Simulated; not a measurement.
# ClLu8, r2SCAN: a self-consistent calculation at fixed positions

Program: an electronic-structure code (development build), plane waves with its own PAW datasets. The cell is a slab in vacuum. It was generated, and needn't be a real material.

## Input

Lengths are in Å, energies in eV and positions fractional. Keys for the starting density, mixing and convergence are left out.

```yaml
crystal:
  lattice:
    - [9.061377, 0.0, 0.0]
    - [4.591658, 8.705755, 0.0]
    - [0.0, 0.0, 13.739433]
  atoms:
    - { symbol: Cl, position: [0.000563, 0.009324, 0.016323] }
    - { symbol: Lu, position: [0.59761, 0.032354, 0.018956] }
    - { symbol: Lu, position: [0.925632, 0.528906, 0.169188] }
    - { symbol: Lu, position: [0.346715, 0.71292, 0.118379] }
    - { symbol: Lu, position: [0.584884, 0.835602, 0.230308] }
    - { symbol: Lu, position: [0.311295, 0.385365, 0.065818] }
    - { symbol: Lu, position: [0.223471, 0.103292, 0.145271] }
    - { symbol: Lu, position: [0.914513, 0.881688, 0.208808] }
    - { symbol: Lu, position: [0.690975, 0.320511, 0.07861] }
kpoints:
  mp_grid: { grid: [3, 2, 1], shift: [0.0, 0.5, 0.0] }
magnetization:
  spin_polarized: false
scf:
  occupations: { method: methfessel_paxton, width: 0.092 }
  lower_state_search: "off"
hamiltonian:
  pseudopotentials: { kind: paw }
  xc: r2scan
basis:
  ecutwfc: 500
```

## Result

- Free energy: -119021.7303 eV per cell, -13224.6367 eV per atom (its zero depends on the PAW datasets)
- Energy extrapolated to zero smearing: -119021.7294 eV per cell
- Valence electrons: 207
- k-points at the start of the run: 3
- Spin: not polarised

Electrons near each atom are the smooth valence density's integral over a sphere (radii in Å: Cl 1.28, Lu 1.40). The spheres may overlap, only waves up to 11 Å⁻¹ are summed, and the values aren't ionic charges.

| Atom | Electrons |
|---|---|
| Cl 1 | 6.16 |
| Lu 2 | 22.66 |
| Lu 3 | 22.65 |
| Lu 4 | 22.65 |
| Lu 5 | 22.78 |
| Lu 6 | 22.74 |
| Lu 7 | 22.65 |
| Lu 8 | 22.63 |
| Lu 9 | 22.64 |

Long-wave Fourier components of the smooth valence density, as its integral over the cell times exp(-iG·r), in electrons:

| h k l | d, Å | Re | Im |
|---|---|---|---|
| 0 0 1 | 13.739 | 129 | -130 |
| 0 1 0 | 8.706 | 21.2 | 7.11 |
| 1 1 0 | 8.061 | -19.4 | 12.4 |
| 1 0 0 | 8.015 | -18.7 | 5.53 |
| 0 1 1 | 7.354 | 32.3 | -31.7 |
| 0 1 -1 | 7.354 | -19.8 | -9.84 |
| 1 1 1 | 6.953 | -5.70 | 37.4 |
| 1 1 -1 | 6.953 | 8.28 | -3.33 |
| 1 0 1 | 6.923 | -18.0 | -7.92 |
| 1 0 -1 | 6.923 | -26.9 | -3.57 |
| 0 0 2 | 6.870 | -1.70 | -124 |
| 0 1 2 | 5.393 | -12.3 | -43.8 |
| 0 1 -2 | 5.393 | -3.84 | -62.1 |
| 1 1 2 | 5.229 | 19.9 | 26.2 |

This state isn't known to be the ground state.
